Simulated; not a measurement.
# GeAg2S4Cr, r2SCAN0: a self-consistent calculation at fixed positions

Program: an electronic-structure code (development build), plane waves with its own PAW datasets. The cell is a known structure type with other elements put in, at an estimated volume. It was generated, and needn't be a real material.

## Input

Lengths are in Å, energies in eV and positions fractional. Keys for the starting density, mixing and convergence are left out.

```yaml
crystal:
  lattice:
    - [-3.226715, 3.226715, 3.788602]
    - [3.226715, -3.226715, 3.788602]
    - [3.226715, 3.226715, -3.788602]
  atoms:
    - { symbol: Ge, position: [0.5, 0.5, 0.0] }
    - { symbol: Ag, position: [0.75, 0.25, 0.5] }
    - { symbol: Ag, position: [0.25, 0.75, 0.5] }
    - { symbol: S, position: [0.5323, 0.5323, 0.3766] }
    - { symbol: S, position: [0.4677, 0.8443, 0.0] }
    - { symbol: S, position: [0.1557, 0.1557, 0.6234] }
    - { symbol: S, position: [0.8443, 0.4677, 0.0] }
    - { symbol: Cr, position: [0.0, 0.0, 0.0] }
kpoints:
  mp_grid: { grid: [2, 2, 2], shift: [0, 0, 0] }
magnetization:
  spin_polarized: false
scf:
  occupations: { method: methfessel_paxton, width: 0.0134 }
hamiltonian:
  pseudopotentials: { kind: paw }
  xc: r2scan0
basis:
  ecutwfc: 500
```

## Result

The hybrid ran on the mesh above. Its free energy and density were then corrected to a 4×4×4 mesh, by adding the change that an r2SCAN run showed between the two meshes.

- Free energy: -26509.7294 eV per cell, -3313.7162 eV per atom (its zero depends on the PAW datasets)
- Valence electrons: 90
- k-points at the start of the run: 4
- Spin: not polarised

Electrons near each atom are the smooth valence density's integral over a sphere (radii in Å: Ge 1.40, Ag 1.40, S 1.32, Cr 1.40). The spheres may overlap, only waves up to 11 Å⁻¹ are summed, and the values aren't ionic charges.

| Atom | Electrons |
|---|---|
| Ge 1 | 14.05 |
| Ag 2 | 18.27 |
| Ag 3 | 18.27 |
| S 4 | 5.60 |
| S 5 | 5.60 |
| S 6 | 5.60 |
| S 7 | 5.60 |
| Cr 8 | 12.30 |

Long-wave Fourier components of the smooth valence density, as its integral over the cell times exp(-iG·r), in electrons:

| h k l | d, Å | Re | Im |
|---|---|---|---|
| 0 1 0 | 4.913 | -4.02 | 0.00 |
| 0 1 -1 | 4.913 | -4.02 | 0.00 |
| 1 0 0 | 4.913 | -4.02 | 0.00 |
| 1 0 -1 | 4.913 | -4.02 | 0.00 |
| 1 -1 0 | 4.563 | -6.37 | 0.00 |
| 0 0 1 | 4.563 | -6.37 | 0.00 |
| 1 1 -1 | 3.789 | -13.4 | 0.00 |
| 1 -1 -1 | 3.227 | 37.8 | 0.00 |
| 1 -1 1 | 3.227 | 37.8 | 0.00 |
| 0 2 -1 | 2.915 | 42.7 | 7.99 |
| 1 1 0 | 2.915 | 42.7 | -7.99 |
| 2 0 -1 | 2.915 | 42.7 | 7.99 |
| 1 1 -2 | 2.915 | 42.7 | -7.99 |
| 0 1 1 | 2.697 | 0.88 | 4.77 |

This state isn't known to be the ground state.
